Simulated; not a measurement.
# In3Au3Mn3, PBE: a self-consistent calculation at fixed positions

Program: an electronic-structure code (development build), plane waves with its own PAW datasets. The cell is a known structure type with other elements put in, then strained and with its atoms displaced. It was generated, and needn't be a real material.

## Input

Lengths are in Å, energies in eV and positions fractional. Keys for the starting density, mixing and convergence are left out.

```yaml
crystal:
  lattice:
    - [3.610028, 6.286334, -0.058764]
    - [-3.55186, 6.252751, 0.032459]
    - [-0.04915, -0.008183, 3.875796]
  atoms:
    - { symbol: In, position: [0.342875, 0.347428, 0.037536] }
    - { symbol: In, position: [0.675349, 0.640457, 0.097698] }
    - { symbol: In, position: [0.977955, 0.016734, 0.480587] }
    - { symbol: Au, position: [0.267973, 0.771925, 0.96724] }
    - { symbol: Au, position: [0.748462, 0.992708, 0.908332] }
    - { symbol: Au, position: [0.015256, 0.245195, 0.06302] }
    - { symbol: Mn, position: [0.578417, 0.450873, 0.544945] }
    - { symbol: Mn, position: [0.396519, 0.014776, 0.480647] }
    - { symbol: Mn, position: [0.969758, 0.638105, 0.516723] }
kpoints:
  mp_grid: { grid: [3, 3, 5], shift: [0.0, 0.5, 0.5] }
magnetization:
  spin_polarized: false
scf:
  occupations: { method: fermi_dirac }
  lower_state_search: "off"
hamiltonian:
  pseudopotentials: { kind: paw }
  xc: pbe
basis:
  ecutwfc: 420
```

## Result

- Free energy: -67930.4514 eV per cell, -7547.8279 eV per atom (its zero depends on the PAW datasets)
- Energy extrapolated to zero smearing: -67930.1012 eV per cell
- Valence electrons: 141
- k-points at the start of the run: 23
- Spin: not polarised

Electrons near each atom are the smooth valence density's integral over a sphere (radii in Å: In 1.40, Au 1.40, Mn 1.40). The spheres may overlap, only waves up to 11 Å⁻¹ are summed, and the values aren't ionic charges.

| Atom | Electrons |
|---|---|
| In 1 | 11.50 |
| In 2 | 11.72 |
| In 3 | 11.92 |
| Au 4 | 17.90 |
| Au 5 | 17.95 |
| Au 6 | 17.96 |
| Mn 7 | 14.15 |
| Mn 8 | 14.01 |
| Mn 9 | 14.06 |

Long-wave Fourier components of the smooth valence density, as its integral over the cell times exp(-iG·r), in electrons:

| h k l | d, Å | Re | Im |
|---|---|---|---|
| 1 1 0 | 6.269 | 8.09 | -4.80 |
| 1 0 0 | 6.242 | 5.07 | 1.48 |
| 0 1 0 | 6.193 | 8.96 | 3.93 |
| 0 0 1 | 3.875 | 10.8 | -0.32 |
| 2 1 0 | 3.624 | -9.63 | -3.32 |
| 1 2 0 | 3.595 | -5.58 | 8.02 |
| 1 -1 0 | 3.580 | 8.29 | 0.87 |
| 1 0 -1 | 3.328 | 6.47 | -1.56 |
| 0 1 1 | 3.315 | -3.87 | 1.68 |
| 1 1 -1 | 3.302 | 18.9 | -9.58 |
| 1 1 1 | 3.290 | -10.2 | 5.06 |
| 1 0 1 | 3.257 | -2.56 | -8.52 |
| 0 1 -1 | 3.256 | 7.86 | -8.65 |
| 2 2 0 | 3.135 | 0.13 | -9.33 |

This state isn't known to be the ground state.
